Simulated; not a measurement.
# BF4, a composed functional: a self-consistent calculation at fixed positions

Program: an electronic-structure code (development build), plane waves with its own PAW datasets. The system is an isolated atom, molecule or cluster in a periodic box.

## Input

Lengths are in Å, energies in eV and positions fractional. Keys for the starting density, mixing and convergence are left out.

```yaml
crystal:
  lattice:
    - [14.734023, 0.0, 0.0]
    - [0.0, 14.734023, 0.0]
    - [0.0, 0.0, 14.734023]
  atoms:
    - { symbol: B, position: [0.5, 0.5, 0.5] }
    - { symbol: F, position: [0.597392951, 0.5, 0.5] }
    - { symbol: F, position: [0.5, 0.597392951, 0.5] }
    - { symbol: F, position: [0.402607049, 0.5, 0.5] }
    - { symbol: F, position: [0.5, 0.402607049, 0.5] }
kpoints:
  mp_grid: { grid: [1, 1, 1], shift: [0, 0, 0] }
magnetization:
  spin_polarized: true
scf:
  occupations: { method: fermi_dirac, width: 0.0129 }
hamiltonian:
  pseudopotentials: { kind: paw }
  xc: { exchange: pbesol, correlation: pbesol, exx: { coeff: 0.337 } }
basis:
  ecutwfc: 420
```

## Result

- Free energy: -3364.4581 eV per cell, -672.8916 eV per atom (its zero depends on the PAW datasets)
- Valence electrons: 31
- k-points at the start of the run: 1
- Spin: collinear
- Total spin moment of the cell: about 1.0 μB

Electrons near each atom are the smooth valence density's integral over a sphere (radii in Å: B 1.15, F 0.96). The spheres may overlap, only waves up to 11 Å⁻¹ are summed, and the values aren't ionic charges. The spin moments are the program's own, from other spheres that don't overlap.

| Atom | Electrons | Spin moment, μB |
|---|---|---|
| B 1 | 5.40 | -0.01 |
| F 2 | 6.74 | 0.23 |
| F 3 | 6.74 | 0.23 |
| F 4 | 6.74 | 0.23 |
| F 5 | 6.74 | 0.23 |

Long-wave Fourier components of the smooth valence density, as its integral over the cell times exp(-iG·r), in electrons:

| h k l | d, Å | Re | Im |
|---|---|---|---|
| 0 0 1 | 14.734 | -30.6 | 0.00 |
| 0 1 0 | 14.734 | -28.0 | 0.00 |
| 1 0 0 | 14.734 | -28.0 | 0.00 |
| 0 1 1 | 10.418 | 27.6 | 0.00 |
| 0 1 -1 | 10.418 | 27.6 | 0.00 |
| 1 0 1 | 10.418 | 27.6 | 0.00 |
| 1 0 -1 | 10.418 | 27.6 | 0.00 |
| 1 1 0 | 10.418 | 25.0 | 0.00 |
| 1 -1 0 | 10.418 | 25.0 | 0.00 |
| 1 1 1 | 8.507 | -24.7 | 0.00 |
| 1 1 -1 | 8.507 | -24.7 | 0.00 |
| 1 -1 1 | 8.507 | -24.7 | 0.00 |
| 1 -1 -1 | 8.507 | -24.7 | 0.00 |
| 0 0 2 | 7.367 | 29.4 | 0.00 |

This state isn't known to be the ground state.
